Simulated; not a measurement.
# Au2Zr3Zn2P4, PBE: a self-consistent calculation at fixed positions

Program: an electronic-structure code (development build), plane waves with its own PAW datasets. The cell is disordered. It was generated, and needn't be a real material.

## Input

Lengths are in Å, energies in eV and positions fractional. Keys for the starting density, mixing and convergence are left out.

```yaml
crystal:
  lattice:
    - [6.18564, -0.502661, -0.389313]
    - [-0.663692, 5.282517, 0.065934]
    - [0.257478, -1.067502, 6.122084]
  atoms:
    - { symbol: Au, position: [0.661957, 0.891631, 0.965605] }
    - { symbol: Au, position: [0.024093, 0.288274, 0.790632] }
    - { symbol: Zr, position: [0.314698, 0.561585, 0.156498] }
    - { symbol: Zn, position: [0.677435, 0.378416, 0.980366] }
    - { symbol: Zn, position: [0.335869, 0.042527, 0.812379] }
    - { symbol: Zr, position: [0.176554, 0.071601, 0.378023] }
    - { symbol: Zr, position: [0.696341, 0.841853, 0.497788] }
    - { symbol: P, position: [0.902926, 0.430253, 0.30267] }
    - { symbol: P, position: [0.083929, 0.678475, 0.612001] }
    - { symbol: P, position: [0.033889, 0.801329, 0.975293] }
    - { symbol: P, position: [0.482555, 0.421741, 0.661428] }
kpoints:
  mp_grid: { grid: [3, 4, 3], shift: [0.0, 0.0, 0.0] }
magnetization:
  spin_polarized: false
scf:
  occupations: { method: fermi_dirac }
  lower_state_search: "off"
hamiltonian:
  pseudopotentials: { kind: paw }
  xc: pbe
basis:
  ecutwfc: 420
```

## Result

- Free energy: -48510.8007 eV per cell, -4410.0728 eV per atom (its zero depends on the PAW datasets)
- Energy extrapolated to zero smearing: -48510.6585 eV per cell
- Valence electrons: 118
- k-points at the start of the run: 19
- Spin: not polarised

Electrons near each atom are the smooth valence density's integral over a sphere (radii in Å: Au 1.40, Zr 1.40, Zn 1.40, P 1.39). The spheres may overlap, only waves up to 11 Å⁻¹ are summed, and the values aren't ionic charges.

| Atom | Electrons |
|---|---|
| Au 1 | 18.02 |
| Au 2 | 18.05 |
| Zr 3 | 10.08 |
| Zn 4 | 11.65 |
| Zn 5 | 11.75 |
| Zr 6 | 10.07 |
| Zr 7 | 9.94 |
| P 8 | 4.56 |
| P 9 | 4.86 |
| P 10 | 4.79 |
| P 11 | 4.54 |

Long-wave Fourier components of the smooth valence density, as its integral over the cell times exp(-iG·r), in electrons:

| h k l | d, Å | Re | Im |
|---|---|---|---|
| 0 0 1 | 6.131 | 21.5 | 18.7 |
| 1 0 0 | 6.081 | 1.15 | 2.61 |
| 0 1 0 | 5.137 | 9.14 | -4.94 |
| 1 0 -1 | 4.410 | -8.16 | 6.19 |
| 1 -1 0 | 4.404 | 4.26 | 14.0 |
| 0 1 -1 | 4.311 | -16.0 | -10.7 |
| 1 0 1 | 4.231 | -12.2 | 15.5 |
| 1 -1 1 | 3.787 | -11.6 | 0.89 |
| 0 1 1 | 3.647 | 9.86 | 4.33 |
| 1 1 0 | 3.574 | -15.1 | -14.2 |
| 1 -1 -1 | 3.398 | -7.24 | 9.13 |
| 1 1 -1 | 3.297 | -9.27 | 14.8 |
| 0 0 2 | 3.066 | 6.34 | 17.6 |
| 2 0 0 | 3.041 | -10.5 | -17.8 |

This state isn't known to be the ground state.
